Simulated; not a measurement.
# PtCrS2, a composed functional: a self-consistent calculation at fixed positions

Program: an electronic-structure code (development build), plane waves with its own PAW datasets. The cell is a known structure type with other elements put in, then strained and with its atoms displaced. It was generated, and needn't be a real material.

## Input

Lengths are in Å, energies in eV and positions fractional. Keys for the starting density, mixing and convergence are left out.

```yaml
crystal:
  lattice:
    - [1.772343, 2.97481, 0.027817]
    - [-1.812633, 2.998071, 0.073929]
    - [-1.893939, 1.127794, 7.185501]
  atoms:
    - { symbol: Pt, position: [0.793109, 0.313942, 0.466212] }
    - { symbol: Cr, position: [0.337316, 0.366258, 0.99149], spin: 3.0 }
    - { symbol: S, position: [0.899865, 0.155262, 0.845642] }
    - { symbol: S, position: [0.710666, 0.482241, 0.1848] }
kpoints:
  mp_grid: { grid: [4, 4, 2], shift: [0, 0, 0] }
magnetization:
  spin_polarized: true
scf:
  occupations: { method: fermi_dirac }
hamiltonian:
  pseudopotentials: { kind: paw }
  xc:
    exchange: pbe
    correlation: pbe
    exx: [{ coeff: 0.309, omega: 0.56 }, { coeff: 0.129 }]
basis:
  ecutwfc: 420
```

## Result

The hybrid ran on the mesh above. Its free energy and density were then corrected to a 6×6×3 mesh, by adding the change that a PBE run showed between the two meshes.

- Free energy: -17707.0582 eV per cell, -4426.7646 eV per atom (its zero depends on the PAW datasets)
- Valence electrons: 44
- k-points at the start of the run: 20
- Spin: collinear
- Total spin moment of the cell: about 2.1 μB

Electrons near each atom are the smooth valence density's integral over a sphere (radii in Å: Pt 1.40, Cr 1.40, S 1.32). The spheres may overlap, only waves up to 11 Å⁻¹ are summed, and the values aren't ionic charges. The spin moments are the program's own, from other spheres that don't overlap.

| Atom | Electrons | Spin moment, μB |
|---|---|---|
| Pt 1 | 17.02 | -0.44 |
| Cr 2 | 13.73 | 2.59 |
| S 3 | 5.58 | -0.11 |
| S 4 | 5.95 | -0.17 |

Long-wave Fourier components of the smooth valence density, as its integral over the cell times exp(-iG·r), in electrons:

| h k l | d, Å | Re | Im |
|---|---|---|---|
| 0 0 1 | 7.141 | 1.78 | -3.25 |
| 0 0 2 | 3.570 | 18.2 | 7.05 |
| 0 1 1 | 3.075 | -2.50 | 5.78 |
| 1 0 0 | 3.023 | -0.50 | 6.60 |
| 1 1 0 | 2.943 | 8.93 | -0.96 |
| 1 0 -1 | 2.942 | -10.3 | -17.4 |
| 0 1 0 | 2.938 | -11.4 | -19.0 |
| 1 1 1 | 2.901 | -12.2 | 12.9 |
| 0 1 2 | 2.724 | -2.26 | -13.4 |
| 1 0 1 | 2.649 | -3.01 | -13.7 |
| 1 1 -1 | 2.571 | -5.31 | 13.4 |
| 1 0 -2 | 2.493 | 0.31 | -2.84 |
| 1 1 2 | 2.489 | 3.89 | 7.79 |
| 0 1 -1 | 2.460 | -1.76 | -1.87 |

This state isn't known to be the ground state.
